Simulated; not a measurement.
# LuPd2Ge2, PBE: a self-consistent calculation at fixed positions

Program: an electronic-structure code (development build), plane waves with its own PAW datasets. The cell is a known structure type with other elements put in, at an estimated volume. It was generated, and needn't be a real material.

## Input

Lengths are in Å, energies in eV and positions fractional. Keys for the starting density, mixing and convergence are left out.

```yaml
crystal:
  lattice:
    - [0.0, 4.213202, 0.0]
    - [4.213202, 0.0, 0.0]
    - [2.106601, 2.106601, -4.955785]
  atoms:
    - { symbol: Lu, position: [0.0, 0.0, 0.0] }
    - { symbol: Pd, position: [0.75, 0.25, 0.5] }
    - { symbol: Pd, position: [0.25, 0.75, 0.5] }
    - { symbol: Ge, position: [0.375, 0.375, 0.25] }
    - { symbol: Ge, position: [0.625, 0.625, 0.75] }
kpoints:
  mp_grid: { grid: [5, 5, 4], shift: [0.0, 0.0, 0.0] }
magnetization:
  spin_polarized: false
scf:
  occupations: { method: gaussian, width: 0.0484 }
  lower_state_search: "off"
hamiltonian:
  pseudopotentials: { kind: paw }
  xc: pbe
basis:
  ecutwfc: 420
```

## Result

- Free energy: -37271.4684 eV per cell, -7454.2937 eV per atom (its zero depends on the PAW datasets)
- Energy extrapolated to zero smearing: -37271.4671 eV per cell
- Valence electrons: 89
- k-points at the start of the run: 33
- Spin: not polarised

Electrons near each atom are the smooth valence density's integral over a sphere (radii in Å: Lu 1.40, Pd 1.40, Ge 1.40). The spheres may overlap, only waves up to 11 Å⁻¹ are summed, and the values aren't ionic charges.

| Atom | Electrons |
|---|---|
| Lu 1 | 22.72 |
| Pd 2 | 17.67 |
| Pd 3 | 17.67 |
| Ge 4 | 13.38 |
| Ge 5 | 13.38 |

Long-wave Fourier components of the smooth valence density, as its integral over the cell times exp(-iG·r), in electrons:

| h k l | d, Å | Re | Im |
|---|---|---|---|
| 0 0 1 | 4.956 | -9.17 | 0.00 |
| 0 1 0 | 3.877 | 3.91 | 0.00 |
| 0 1 1 | 3.877 | 3.90 | 0.00 |
| 1 0 0 | 3.877 | 3.91 | 0.00 |
| 1 0 1 | 3.877 | 3.90 | 0.00 |
| 1 1 1 | 2.979 | 13.1 | 0.00 |
| 1 -1 0 | 2.979 | 13.1 | 0.00 |
| 0 1 2 | 2.600 | 28.1 | 0.00 |
| 0 1 -1 | 2.600 | 28.1 | 0.00 |
| 1 0 2 | 2.600 | 28.1 | 0.00 |
| 1 0 -1 | 2.600 | 28.1 | 0.00 |
| 1 1 0 | 2.553 | 35.5 | 0.00 |
| 1 1 2 | 2.553 | 35.5 | 0.00 |
| 1 -1 1 | 2.553 | 35.5 | 0.00 |

This state isn't known to be the ground state.
